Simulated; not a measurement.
# BiO3H3, a composed functional: a self-consistent calculation at fixed positions

Program: an electronic-structure code (development build), plane waves with its own PAW datasets. The system is an isolated atom, molecule or cluster in a periodic box.

## Input

Lengths are in Å, energies in eV and positions fractional. Keys for the starting density, mixing and convergence are left out.

```yaml
crystal:
  lattice:
    - [11.983825, 0.0, 0.0]
    - [0.0, 11.983825, 0.0]
    - [0.0, 0.0, 11.983825]
  atoms:
    - { symbol: Bi, position: [0.5, 0.5, 0.5] }
    - { symbol: O, position: [0.66173714, 0.5, 0.566444336] }
    - { symbol: H, position: [0.665479222, 0.5, 0.647369092] }
    - { symbol: O, position: [0.41913143, 0.640068472, 0.566444336] }
    - { symbol: H, position: [0.417260389, 0.64330921, 0.647369092] }
    - { symbol: O, position: [0.41913143, 0.359931528, 0.566444336] }
    - { symbol: H, position: [0.417260389, 0.35669079, 0.647369092] }
kpoints:
  mp_grid: { grid: [1, 1, 1], shift: [0.0, 0.0, 0.0] }
magnetization:
  spin_polarized: false
scf:
  occupations: { method: fermi_dirac }
  lower_state_search: "off"
hamiltonian:
  pseudopotentials: { kind: paw }
  xc: { exchange: r2scan, correlation: pbesol }
basis:
  ecutwfc: 500
```

## Result

- Free energy: -14181.9892 eV per cell, -2025.9985 eV per atom (its zero depends on the PAW datasets)
- Energy extrapolated to zero smearing: -14181.9892 eV per cell
- Valence electrons: 36
- k-points at the start of the run: 1
- Spin: not polarised

Electrons near each atom are the smooth valence density's integral over a sphere (radii in Å: Bi 1.40, O 0.95, H 0.66). The spheres may overlap, only waves up to 11 Å⁻¹ are summed, and the values aren't ionic charges.

| Atom | Electrons |
|---|---|
| Bi 1 | 12.85 |
| O 2 | 5.84 |
| H 3 | 1.05 |
| O 4 | 5.84 |
| H 5 | 1.05 |
| O 6 | 5.84 |
| H 7 | 1.05 |

Long-wave Fourier components of the smooth valence density, as its integral over the cell times exp(-iG·r), in electrons:

| h k l | d, Å | Re | Im |
|---|---|---|---|
| 0 0 1 | 11.984 | -32.4 | 9.43 |
| 0 1 0 | 11.984 | -29.7 | 0.00 |
| 1 0 0 | 11.984 | -29.7 | -0.88 |
| 0 1 1 | 8.474 | 26.9 | -6.94 |
| 0 1 -1 | 8.474 | 26.9 | 6.94 |
| 1 0 1 | 8.474 | 27.3 | -6.18 |
| 1 0 -1 | 8.474 | 26.5 | 7.70 |
| 1 1 0 | 8.474 | 24.3 | -1.60 |
| 1 -1 0 | 8.474 | 24.3 | -1.60 |
| 1 1 1 | 6.919 | -21.5 | 6.23 |
| 1 1 -1 | 6.919 | -22.9 | -3.46 |
| 1 -1 1 | 6.919 | -21.5 | 6.23 |
| 1 -1 -1 | 6.919 | -22.9 | -3.46 |
| 0 0 2 | 5.992 | 23.5 | -15.2 |

This state isn't known to be the ground state.
